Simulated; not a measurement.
# Pb4O2F2Cl2, PBEsol: a self-consistent calculation at fixed positions

Program: an electronic-structure code (development build), plane waves with its own PAW datasets. The cell is strained, with displaced atoms. It was generated, and needn't be a real material.

## Input

Lengths are in Å, energies in eV and positions fractional. Keys for the starting density, mixing and convergence are left out.

```yaml
crystal:
  lattice:
    - [-5.830379, -0.003975, 0.019828]
    - [-0.003975, -5.811136, -0.012355]
    - [-0.019747, 2.919111, 6.430353]
  atoms:
    - { symbol: Pb, position: [0.786629, 0.904797, 0.29287] }
    - { symbol: Pb, position: [0.206603, 0.409961, 0.289909] }
    - { symbol: Pb, position: [0.779042, 0.603496, 0.705034] }
    - { symbol: Pb, position: [0.20443, 0.12023, 0.703319] }
    - { symbol: O, position: [0.985597, 0.24846, 0.496644] }
    - { symbol: O, position: [0.018323, 0.734995, 0.495344] }
    - { symbol: F, position: [0.502254, 0.248024, 0.498351] }
    - { symbol: F, position: [0.499824, 0.748915, 0.495413] }
    - { symbol: Cl, position: [0.784138, 0.241082, 0.002877] }
    - { symbol: Cl, position: [0.224603, 0.742429, 0.006561] }
kpoints:
  mp_grid: { grid: [3, 4, 3], shift: [0.0, 0.5, 0.0] }
magnetization:
  spin_polarized: false
scf:
  occupations: { method: fermi_dirac }
  lower_state_search: "off"
hamiltonian:
  pseudopotentials: { kind: paw }
  xc: pbesol
basis:
  ecutwfc: 420
```

## Result

- Free energy: -51868.5314 eV per cell, -5186.8531 eV per atom (its zero depends on the PAW datasets)
- Energy extrapolated to zero smearing: -51868.5314 eV per cell
- Valence electrons: 96
- k-points at the start of the run: 18
- Spin: not polarised

Electrons near each atom are the smooth valence density's integral over a sphere (radii in Å: Pb 1.40, O 0.95, F 0.96, Cl 1.28). The spheres may overlap, only waves up to 11 Å⁻¹ are summed, and the values aren't ionic charges.

| Atom | Electrons |
|---|---|
| Pb 1 | 11.84 |
| Pb 2 | 11.91 |
| Pb 3 | 11.83 |
| Pb 4 | 11.84 |
| O 5 | 5.62 |
| O 6 | 5.62 |
| F 7 | 6.64 |
| F 8 | 6.64 |
| Cl 9 | 6.14 |
| Cl 10 | 6.14 |

Long-wave Fourier components of the smooth valence density, as its integral over the cell times exp(-iG·r), in electrons:

| h k l | d, Å | Re | Im |
|---|---|---|---|
| 0 0 1 | 6.424 | -25.3 | -1.12 |
| 1 0 0 | 5.830 | 11.1 | 0.24 |
| 0 1 -1 | 5.303 | -0.87 | 0.62 |
| 0 1 0 | 5.286 | -1.32 | -0.59 |
| 1 0 1 | 4.332 | 1.02 | -0.60 |
| 1 0 -1 | 4.303 | 1.69 | 0.24 |
| 1 -1 1 | 3.926 | 13.7 | 3.21 |
| 1 1 0 | 3.924 | -11.5 | 0.59 |
| 1 1 -1 | 3.920 | -14.0 | 1.46 |
| 1 -1 0 | 3.908 | 11.0 | 3.01 |
| 0 1 -2 | 3.455 | 1.31 | 0.03 |
| 0 1 1 | 3.441 | 1.47 | -0.25 |
| 0 0 2 | 3.212 | 1.22 | -0.31 |
| 1 -1 2 | 2.978 | -34.6 | -2.31 |

This state isn't known to be the ground state.
